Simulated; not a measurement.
# F6Rb2Ca2, r2SCAN: a self-consistent calculation at fixed positions

Program: an electronic-structure code (development build), plane waves with its own PAW datasets. The cell is a slab in vacuum. It was generated, and needn't be a real material.

## Input

Lengths are in Å, energies in eV and positions fractional. Keys for the starting density, mixing and convergence are left out.

```yaml
crystal:
  lattice:
    - [4.421267, 0.0, 0.0]
    - [-0.01271, -4.445963, 0.0]
    - [0.0, 0.0, 23.52066239]
  atoms:
    - { symbol: F, position: [0.518401, 0.513574, 0.45402462] }
    - { symbol: F, position: [0.509147, 0.497506, 0.63315002] }
    - { symbol: F, position: [0.515539, 0.016058, 0.36148911] }
    - { symbol: F, position: [0.516047, 0.986301, 0.54425025] }
    - { symbol: F, position: [0.006115, 0.504567, 0.36138438] }
    - { symbol: F, position: [0.001019, 0.507926, 0.54476081] }
    - { symbol: Rb, position: [0.998663, 0.983251, 0.45180929] }
    - { symbol: Rb, position: [0.024487, 0.998719, 0.63861562] }
    - { symbol: Ca, position: [0.510409, 0.47263, 0.36147893] }
    - { symbol: Ca, position: [0.451852, 0.512936, 0.54973839] }
kpoints:
  mp_grid: { grid: [4, 4, 1], shift: [0.5, 0.5, 0.0] }
magnetization:
  spin_polarized: false
scf:
  occupations: { method: fermi_dirac }
  lower_state_search: "off"
hamiltonian:
  pseudopotentials: { kind: paw }
  xc: r2scan
efield:
  axis: 3
  dipole_correction: true
  amplitude: -0.212
basis:
  ecutwfc: 500
```

## Result

- Free energy: -15075.6710 eV per cell, -1507.5671 eV per atom (its zero depends on the PAW datasets)
- Energy extrapolated to zero smearing: -15075.6710 eV per cell
- Valence electrons: 80
- k-points at the start of the run: 8
- Spin: not polarised

Electrons near each atom are the smooth valence density's integral over a sphere (radii in Å: F 0.96, Rb 1.40, Ca 1.40). The spheres may overlap, only waves up to 11 Å⁻¹ are summed, and the values aren't ionic charges.

| Atom | Electrons |
|---|---|
| F 1 | 6.75 |
| F 2 | 6.75 |
| F 3 | 6.76 |
| F 4 | 6.74 |
| F 5 | 6.75 |
| F 6 | 6.77 |
| Rb 7 | 7.45 |
| Rb 8 | 7.44 |
| Ca 9 | 8.71 |
| Ca 10 | 9.01 |

Long-wave Fourier components of the smooth valence density, as the integral over the cell of the density times exp(-iG·r), in electrons:

| h k l | d, Å | Re | Im |
|---|---|---|---|
| 0 0 1 | 23.521 | -63.8 | -4.04 |
| 0 0 2 | 11.760 | 26.3 | 3.49 |
| 0 0 3 | 7.840 | 8.10 | 2.56 |
| 0 0 4 | 5.880 | -20.1 | -10.6 |
| 0 0 5 | 4.704 | 9.27 | 15.3 |
| 0 1 0 | 4.446 | -15.3 | 0.91 |
| 1 0 0 | 4.421 | -15.0 | -0.43 |
| 0 1 1 | 4.369 | 11.1 | 1.46 |
| 0 1 -1 | 4.369 | 13.7 | -4.26 |
| 1 0 1 | 4.345 | 13.9 | 3.41 |
| 1 0 -1 | 4.345 | 10.3 | -2.47 |
| 0 1 2 | 4.159 | -3.72 | 0.33 |
| 0 1 -2 | 4.159 | -7.17 | 4.52 |
| 1 0 2 | 4.138 | -7.82 | -2.84 |

This state isn't known to be the ground state.
